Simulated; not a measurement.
# SbSe3Na3, r2SCAN: a self-consistent calculation at fixed positions

Program: an electronic-structure code (development build), plane waves with its own PAW datasets. The cell is a crystal's, with a point defect. It was generated, and needn't be a real material.

## Input

Lengths are in Å, energies in eV and positions fractional. Keys for the starting density, mixing and convergence are left out.

```yaml
crystal:
  lattice:
    - [-3.813126, 3.784092, 3.770485]
    - [3.630115, -3.759473, 3.562856]
    - [3.763997, 3.710344, -3.745866]
  atoms:
    - { symbol: Sb, position: [0.987872, 0.041966, 0.016823] }
    - { symbol: Se, position: [0.283429, 0.286635, 0.370733] }
    - { symbol: Se, position: [0.934562, 0.009705, 0.65685] }
    - { symbol: Se, position: [0.02113, 0.672636, 0.02172] }
    - { symbol: Na, position: [0.004831, 0.534841, 0.519008] }
    - { symbol: Na, position: [0.429173, 0.93491, 0.445125] }
    - { symbol: Na, position: [0.529956, 0.521992, 0.011692] }
kpoints:
  mp_grid: { grid: [4, 4, 4], shift: [0.0, 0.0, 0.5] }
magnetization:
  spin_polarized: false
scf:
  occupations: { method: fermi_dirac }
  lower_state_search: "off"
hamiltonian:
  pseudopotentials: { kind: paw }
  xc: r2scan
basis:
  ecutwfc: 500
```

## Result

- Free energy: -27399.1063 eV per cell, -3914.1580 eV per atom (its zero depends on the PAW datasets)
- Energy extrapolated to zero smearing: -27399.1063 eV per cell
- Valence electrons: 90
- k-points at the start of the run: 32
- Spin: not polarised

Electrons near each atom are the smooth valence density's integral over a sphere (radii in Å: Sb 1.40, Se 1.40, Na 1.40). The spheres may overlap, only waves up to 11 Å⁻¹ are summed, and the values aren't ionic charges.

| Atom | Electrons |
|---|---|
| Sb 1 | 14.10 |
| Se 2 | 15.76 |
| Se 3 | 15.39 |
| Se 4 | 15.21 |
| Na 5 | 8.18 |
| Na 6 | 8.33 |
| Na 7 | 8.12 |

Long-wave Fourier components of the smooth valence density, as the integral over the cell of the density times exp(-iG·r), in electrons:

| h k l | d, Å | Re | Im |
|---|---|---|---|
| 1 0 -1 | 5.336 | 28.0 | -3.18 |
| 1 -1 0 | 5.295 | 22.2 | -2.80 |
| 1 0 0 | 5.255 | 29.1 | -11.1 |
| 0 0 1 | 5.227 | 1.30 | -3.94 |
| 0 1 -1 | 5.223 | -0.29 | 4.70 |
| 0 1 0 | 5.077 | 7.72 | 0.72 |
| 1 -1 1 | 3.747 | 3.09 | -7.32 |
| 1 -1 -1 | 3.693 | 14.1 | -9.72 |
| 1 1 -1 | 3.663 | 25.4 | -12.6 |
| 2 -1 -1 | 3.087 | 7.01 | -7.15 |
| 2 -1 0 | 3.087 | -1.73 | -3.24 |
| 2 0 -1 | 3.071 | 19.7 | -26.1 |
| 1 0 -2 | 3.054 | -6.10 | 18.2 |
| 0 1 -2 | 3.047 | -19.8 | 19.2 |

This state isn't known to be the ground state.
